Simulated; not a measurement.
# ZnF6Ti, PBE +U: a self-consistent calculation at fixed positions

Program: an electronic-structure code (development build), plane waves with its own PAW datasets. The cell is a known structure type with other elements put in, at an estimated volume. It was generated, and needn't be a real material.

## Input

Lengths are in Å, energies in eV and positions fractional. Keys for the starting density, mixing and convergence are left out.

```yaml
crystal:
  lattice:
    - [5.074788, 0.0, 0.0]
    - [-2.537394, 4.394897, 0.0]
    - [-2.537394, 1.464966, 4.475786]
  atoms:
    - { symbol: Zn, position: [0.5, 0.5, 0.5] }
    - { symbol: F, position: [0.421, 0.981, 0.249] }
    - { symbol: F, position: [0.019, 0.191, 0.249] }
    - { symbol: F, position: [0.809, 0.579, 0.249] }
    - { symbol: F, position: [0.579, 0.019, 0.751] }
    - { symbol: F, position: [0.981, 0.809, 0.751] }
    - { symbol: F, position: [0.191, 0.421, 0.751] }
    - { symbol: Ti, position: [0.0, 0.0, 0.0] }
kpoints:
  mp_grid: { grid: [4, 4, 4], shift: [0.0, 0.0, 0.5] }
magnetization:
  spin_polarized: true
scf:
  occupations: { method: fermi_dirac }
hamiltonian:
  pseudopotentials: { kind: paw }
  xc: pbe
  hubbard:
    projectors: all-electron-ortho-atomic
    sites:
      - { species: Ti, l: d, u_eff: 4.83 }
      - { species: F, l: p, u_eff: 0.0 }
    v: [{ species: [Ti, F], l: [d, p], v: 1.42, r_cut: 2.318 }]
basis:
  ecutwfc: 420
```

## Result

- Free energy: -10672.5873 eV per cell, -1334.0734 eV per atom (its zero depends on the PAW datasets)
- Energy extrapolated to zero smearing: -10672.5873 eV per cell
- Valence electrons: 66
- k-points at the start of the run: 32 (the crystal's symmetry wasn't imposed)
- Spin: collinear, with every site's spin moment under 0.01 μB

Electrons near each atom are the smooth valence density's integral over a sphere (radii in Å: Zn 1.40, F 0.96, Ti 1.40). The spheres may overlap, only waves up to 11 Å⁻¹ are summed, and the values aren't ionic charges.

| Atom | Electrons |
|---|---|
| Zn 1 | 10.59 |
| F 2 | 6.68 |
| F 3 | 6.68 |
| F 4 | 6.68 |
| F 5 | 6.68 |
| F 6 | 6.68 |
| F 7 | 6.68 |
| Ti 8 | 11.74 |

Long-wave Fourier components of the smooth valence density, as its integral over the cell times exp(-iG·r), in electrons:

| h k l | d, Å | Re | Im |
|---|---|---|---|
| 0 0 1 | 4.476 | -0.56 | 0.00 |
| 0 1 0 | 4.177 | 5.07 | 0.00 |
| 1 0 0 | 4.177 | 5.07 | 0.00 |
| 1 -1 -1 | 4.177 | 5.07 | 0.00 |
| 0 1 1 | 3.677 | 13.1 | 0.00 |
| 1 0 -1 | 3.677 | 13.1 | 0.00 |
| 1 -1 0 | 3.677 | 13.1 | 0.00 |
| 0 1 -1 | 2.668 | 17.7 | 0.00 |
| 1 0 1 | 2.668 | 17.7 | 0.00 |
| 1 -1 -2 | 2.668 | 17.7 | 0.00 |
| 1 1 0 | 2.537 | 0.64 | 0.00 |
| 1 -2 -1 | 2.537 | 0.64 | 0.00 |
| 2 -1 -1 | 2.537 | 0.64 | 0.00 |
| 0 1 2 | 2.292 | -6.04 | 0.00 |

This state isn't known to be the ground state.
